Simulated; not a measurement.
# Ag4In2La2, PBE: a self-consistent calculation at fixed positions

Program: an electronic-structure code (development build), plane waves with its own PAW datasets. The cell is strained, with displaced atoms. It was generated, and needn't be a real material.

## Input

Lengths are in Å, energies in eV and positions fractional. Keys for the starting density, mixing and convergence are left out.

```yaml
crystal:
  lattice:
    - [-3.522355, 6.975452, 3.792406]
    - [3.536801, 0.108951, 3.58895]
    - [3.578639, 3.482312, 0.067113]
  atoms:
    - { symbol: Ag, position: [0.13792, 0.345946, 0.210158] }
    - { symbol: Ag, position: [0.643376, 0.881892, 0.266732] }
    - { symbol: Ag, position: [0.410097, 0.115415, 0.793318] }
    - { symbol: Ag, position: [0.873079, 0.573707, 0.807546] }
    - { symbol: In, position: [0.038531, 0.075177, 0.920062] }
    - { symbol: In, position: [0.492386, 0.443984, 0.061273] }
    - { symbol: La, position: [0.260206, 0.746823, 0.55776] }
    - { symbol: La, position: [0.734241, 0.218744, 0.557647] }
kpoints:
  mp_grid: { grid: [2, 4, 5], shift: [0.0, 0.0, 0.5] }
magnetization:
  spin_polarized: false
scf:
  occupations: { method: fermi_dirac }
  lower_state_search: "off"
hamiltonian:
  pseudopotentials: { kind: paw }
  xc: pbe
basis:
  ecutwfc: 420
```

## Result

- Free energy: -54059.3496 eV per cell, -6757.4187 eV per atom (its zero depends on the PAW datasets)
- Energy extrapolated to zero smearing: -54059.2932 eV per cell
- Valence electrons: 124
- k-points at the start of the run: 22
- Spin: not polarised

Electrons near each atom are the smooth valence density's integral over a sphere (radii in Å: Ag 1.40, In 1.40, La 1.40). The spheres may overlap, only waves up to 11 Å⁻¹ are summed, and the values aren't ionic charges.

| Atom | Electrons |
|---|---|
| Ag 1 | 18.23 |
| Ag 2 | 18.16 |
| Ag 3 | 18.24 |
| Ag 4 | 18.12 |
| In 5 | 11.53 |
| In 6 | 11.54 |
| La 7 | 8.36 |
| La 8 | 8.35 |

Long-wave Fourier components of the smooth valence density, as the integral over the cell of the density times exp(-iG·r), in electrons:

| h k l | d, Å | Re | Im |
|---|---|---|---|
| 1 0 0 | 8.286 | -4.03 | 0.16 |
| 0 1 1 | 4.304 | -4.79 | -8.26 |
| 0 1 0 | 4.248 | 1.00 | -13.2 |
| 1 0 1 | 4.159 | 3.22 | 0.26 |
| 1 1 1 | 4.156 | -1.07 | 0.97 |
| 2 0 0 | 4.143 | 5.90 | -4.81 |
| 0 0 1 | 4.051 | 17.2 | 4.33 |
| 1 -1 0 | 3.987 | 2.43 | 1.13 |
| 1 1 0 | 3.603 | -30.6 | -2.58 |
| 1 -1 -1 | 3.554 | -27.6 | 7.05 |
| 2 0 1 | 3.455 | -24.6 | 11.6 |
| 2 1 1 | 3.316 | 3.35 | 5.53 |
| 1 0 -1 | 3.275 | 4.11 | -8.56 |
| 2 -1 0 | 3.170 | 4.41 | 1.04 |

This state isn't known to be the ground state.
